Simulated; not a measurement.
# Fe4As4S4, r2SCAN: a self-consistent calculation at fixed positions

Program: an electronic-structure code (development build), plane waves with its own PAW datasets. The cell matches entry 1010913 of the Crystallography Open Database, at 1.042 times its volume per atom.

## Input

Lengths are in Å, energies in eV and positions fractional. Keys for the starting density, mixing and convergence are left out.

```yaml
crystal:
  lattice:
    - [-4.820585, 0.0, 3.254275]
    - [0.0, -5.72793, 0.0]
    - [4.820585, 0.0, 3.254275]
  atoms:
    - { symbol: Fe, position: [0.275, 0.0, 0.275] }
    - { symbol: Fe, position: [0.725, 0.0, 0.725] }
    - { symbol: Fe, position: [0.725, 0.5, 0.225] }
    - { symbol: Fe, position: [0.275, 0.5, 0.775] }
    - { symbol: As, position: [0.853, 0.872, 0.147] }
    - { symbol: As, position: [0.147, 0.128, 0.853] }
    - { symbol: As, position: [0.147, 0.372, 0.353] }
    - { symbol: As, position: [0.853, 0.628, 0.647] }
    - { symbol: S, position: [0.333, 0.868, 0.667] }
    - { symbol: S, position: [0.667, 0.132, 0.333] }
    - { symbol: S, position: [0.667, 0.368, 0.833] }
    - { symbol: S, position: [0.333, 0.632, 0.167] }
kpoints:
  mp_grid: { grid: [4, 3, 4], shift: [0.5, 0.0, 0.5] }
magnetization:
  spin_polarized: false
scf:
  occupations: { method: fermi_dirac }
  lower_state_search: "off"
hamiltonian:
  pseudopotentials: { kind: paw }
  xc: r2scan
basis:
  ecutwfc: 500
```

## Result

- Free energy: -41028.6617 eV per cell, -3419.0551 eV per atom (its zero depends on the PAW datasets)
- Energy extrapolated to zero smearing: -41028.6164 eV per cell
- Valence electrons: 148
- k-points at the start of the run: 16
- Spin: not polarised

Electrons near each atom are the smooth valence density's integral over a sphere (radii in Å: Fe 1.40, As 1.40, S 1.32). The spheres may overlap, only waves up to 11 Å⁻¹ are summed, and the values aren't ionic charges.

| Atom | Electrons |
|---|---|
| Fe 1 | 16.26 |
| Fe 2 | 16.26 |
| Fe 3 | 16.26 |
| Fe 4 | 16.26 |
| As 5 | 14.27 |
| As 6 | 14.27 |
| As 7 | 14.27 |
| As 8 | 14.27 |
| S 9 | 5.53 |
| S 10 | 5.53 |
| S 11 | 5.53 |
| S 12 | 5.53 |

Long-wave Fourier components of the smooth valence density, as its integral over the cell times exp(-iG·r), in electrons:

| h k l | d, Å | Re | Im |
|---|---|---|---|
| 1 0 0 | 5.394 | 13.3 | 0.00 |
| 0 1 1 | 3.927 | 6.49 | 0.00 |
| 0 1 -1 | 3.927 | 6.49 | 0.00 |
| 1 1 0 | 3.927 | -17.5 | 0.00 |
| 1 -1 0 | 3.927 | 17.5 | 0.00 |
| 1 1 -1 | 3.688 | 37.8 | 0.00 |
| 1 -1 -1 | 3.688 | 37.8 | 0.00 |
| 1 0 -2 | 2.882 | -33.8 | 0.00 |
| 0 2 0 | 2.864 | 42.3 | 0.00 |
| 1 1 1 | 2.829 | -9.35 | 0.00 |
| 1 -1 1 | 2.829 | -9.35 | 0.00 |
| 0 0 2 | 2.697 | -55.4 | 0.00 |
| 2 0 0 | 2.697 | -55.4 | 0.00 |
| 1 1 -2 | 2.574 | -9.36 | 0.00 |

This state isn't known to be the ground state.
